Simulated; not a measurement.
# Br4Rb2Cl2Pd, PBE: a self-consistent calculation at fixed positions

Program: an electronic-structure code (development build), plane waves with its own PAW datasets. The cell is a known structure type with other elements put in, then strained and with its atoms displaced. It was generated, and needn't be a real material.

## Input

Lengths are in Å, energies in eV and positions fractional. Keys for the starting density, mixing and convergence are left out.

```yaml
crystal:
  lattice:
    - [-3.992679, 3.948239, 4.459373]
    - [4.023576, -3.937731, 4.478376]
    - [4.03058, 3.975632, -4.449579]
  atoms:
    - { symbol: Br, position: [0.178748, 0.197487, 0.38822] }
    - { symbol: Br, position: [0.198785, 0.780858, 0.994712] }
    - { symbol: Br, position: [0.795312, 0.812395, 0.595695] }
    - { symbol: Br, position: [0.794118, 0.210153, 0.005092] }
    - { symbol: Rb, position: [0.245942, 0.721186, 0.491129] }
    - { symbol: Rb, position: [0.752125, 0.253523, 0.48372] }
    - { symbol: Cl, position: [0.352605, 0.35599, 0.996667] }
    - { symbol: Cl, position: [0.656715, 0.658211, 0.985666] }
    - { symbol: Pd, position: [0.005235, 0.013499, 0.99867] }
kpoints:
  mp_grid: { grid: [3, 3, 3], shift: [0.0, 0.5, 0.0] }
magnetization:
  spin_polarized: false
scf:
  occupations: { method: fermi_dirac }
  lower_state_search: "off"
hamiltonian:
  pseudopotentials: { kind: paw }
  xc: pbe
basis:
  ecutwfc: 420
```

## Result

- Free energy: -26806.3742 eV per cell, -2978.4860 eV per atom (its zero depends on the PAW datasets)
- Energy extrapolated to zero smearing: -26806.2686 eV per cell
- Valence electrons: 78
- k-points at the start of the run: 14
- Spin: not polarised

Electrons near each atom are the smooth valence density's integral over a sphere (radii in Å: Br 1.40, Rb 1.40, Cl 1.28, Pd 1.40). The spheres may overlap, only waves up to 11 Å⁻¹ are summed, and the values aren't ionic charges.

| Atom | Electrons |
|---|---|
| Br 1 | 6.28 |
| Br 2 | 6.12 |
| Br 3 | 6.20 |
| Br 4 | 6.19 |
| Rb 5 | 7.44 |
| Rb 6 | 7.44 |
| Cl 7 | 5.99 |
| Cl 8 | 5.99 |
| Pd 9 | 17.68 |

Long-wave Fourier components of the smooth valence density, as its integral over the cell times exp(-iG·r), in electrons:

| h k l | d, Å | Re | Im |
|---|---|---|---|
| 0 1 0 | 6.004 | 13.9 | -1.17 |
| 1 0 -1 | 5.962 | 14.9 | 0.09 |
| 1 0 0 | 5.936 | 16.6 | 0.08 |
| 0 1 -1 | 5.922 | 17.0 | -0.99 |
| 0 0 1 | 5.675 | 15.8 | -0.74 |
| 1 -1 0 | 5.622 | 14.9 | 3.27 |
| 1 1 -1 | 4.469 | 17.4 | -0.96 |
| 1 -1 -1 | 4.027 | 19.8 | -1.88 |
| 1 -1 1 | 3.962 | 20.2 | 0.49 |
| 1 1 0 | 3.522 | 21.6 | -0.38 |
| 0 2 -1 | 3.504 | 19.9 | -2.24 |
| 1 1 -2 | 3.500 | 20.2 | -1.14 |
| 2 0 -1 | 3.493 | 20.5 | -0.71 |
| 0 1 1 | 3.351 | 3.75 | -0.96 |

This state isn't known to be the ground state.
